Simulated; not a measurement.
# Os8Gd4, PBE: a self-consistent calculation at fixed positions

Program: an electronic-structure code (development build), plane waves with its own PAW datasets. The cell matches entry 2310174 of the Crystallography Open Database, at 1.032 times its volume per atom.

## Input

Lengths are in Å, energies in eV and positions fractional. Keys for the starting density, mixing and convergence are left out.

```yaml
crystal:
  lattice:
    - [5.375717, 0.0, 0.0]
    - [-2.687858, 4.655508, 0.0]
    - [0.0, 0.0, 8.93224]
  atoms:
    - { symbol: Os, position: [0.0, 0.0, 0.0] }
    - { symbol: Os, position: [0.0, 0.0, 0.5] }
    - { symbol: Os, position: [0.833, 0.666, 0.25] }
    - { symbol: Os, position: [0.167, 0.833, 0.75] }
    - { symbol: Os, position: [0.334, 0.167, 0.25] }
    - { symbol: Os, position: [0.167, 0.334, 0.75] }
    - { symbol: Os, position: [0.833, 0.167, 0.25] }
    - { symbol: Os, position: [0.666, 0.833, 0.75] }
    - { symbol: Gd, position: [0.3333, 0.6667, 0.063] }
    - { symbol: Gd, position: [0.6666, 0.3333, 0.563] }
    - { symbol: Gd, position: [0.3333, 0.6667, 0.437] }
    - { symbol: Gd, position: [0.6667, 0.3334, 0.937] }
kpoints:
  mp_grid: { grid: [4, 4, 2], shift: [0.0, 0.0, 0.0] }
magnetization:
  spin_polarized: false
scf:
  occupations: { method: fermi_dirac }
  lower_state_search: "off"
hamiltonian:
  pseudopotentials: { kind: paw }
  xc: pbe
basis:
  ecutwfc: 420
```

## Result

- Free energy: -128380.1677 eV per cell, -10698.3473 eV per atom (its zero depends on the PAW datasets)
- Energy extrapolated to zero smearing: -128378.6447 eV per cell
- Valence electrons: 200
- k-points at the start of the run: 14
- Spin: not polarised

Electrons near each atom are the smooth valence density's integral over a sphere (radii in Å: Os 1.40, Gd 1.40). The spheres may overlap, only waves up to 11 Å⁻¹ are summed, and the values aren't ionic charges.

| Atom | Electrons |
|---|---|
| Os 1 | 14.86 |
| Os 2 | 14.86 |
| Os 3 | 14.88 |
| Os 4 | 14.88 |
| Os 5 | 14.88 |
| Os 6 | 14.88 |
| Os 7 | 14.88 |
| Os 8 | 14.88 |
| Gd 9 | 15.95 |
| Gd 10 | 15.95 |
| Gd 11 | 15.95 |
| Gd 12 | 15.95 |

Long-wave Fourier components of the smooth valence density, as its integral over the cell times exp(-iG·r), in electrons:

| h k l | d, Å | Re | Im |
|---|---|---|---|
| 0 1 0 | 4.655 | 9.25 | 0.00 |
| 1 0 0 | 4.655 | 9.25 | 0.00 |
| 1 -1 0 | 4.655 | 9.24 | -0.01 |
| 0 0 2 | 4.466 | -10.3 | 0.00 |
| 0 1 1 | 4.128 | -2.76 | 0.00 |
| 0 1 -1 | 4.128 | 2.75 | 0.01 |
| 1 0 1 | 4.128 | 2.76 | 0.00 |
| 1 0 -1 | 4.128 | -2.75 | 0.01 |
| 1 -1 1 | 4.128 | -2.76 | 0.01 |
| 1 -1 -1 | 4.128 | 2.76 | -0.01 |
| 0 1 2 | 3.223 | -5.70 | 0.00 |
| 0 1 -2 | 3.223 | -5.69 | 0.01 |
| 1 0 2 | 3.223 | -5.70 | 0.00 |
| 1 0 -2 | 3.223 | -5.69 | -0.01 |

This state isn't known to be the ground state.
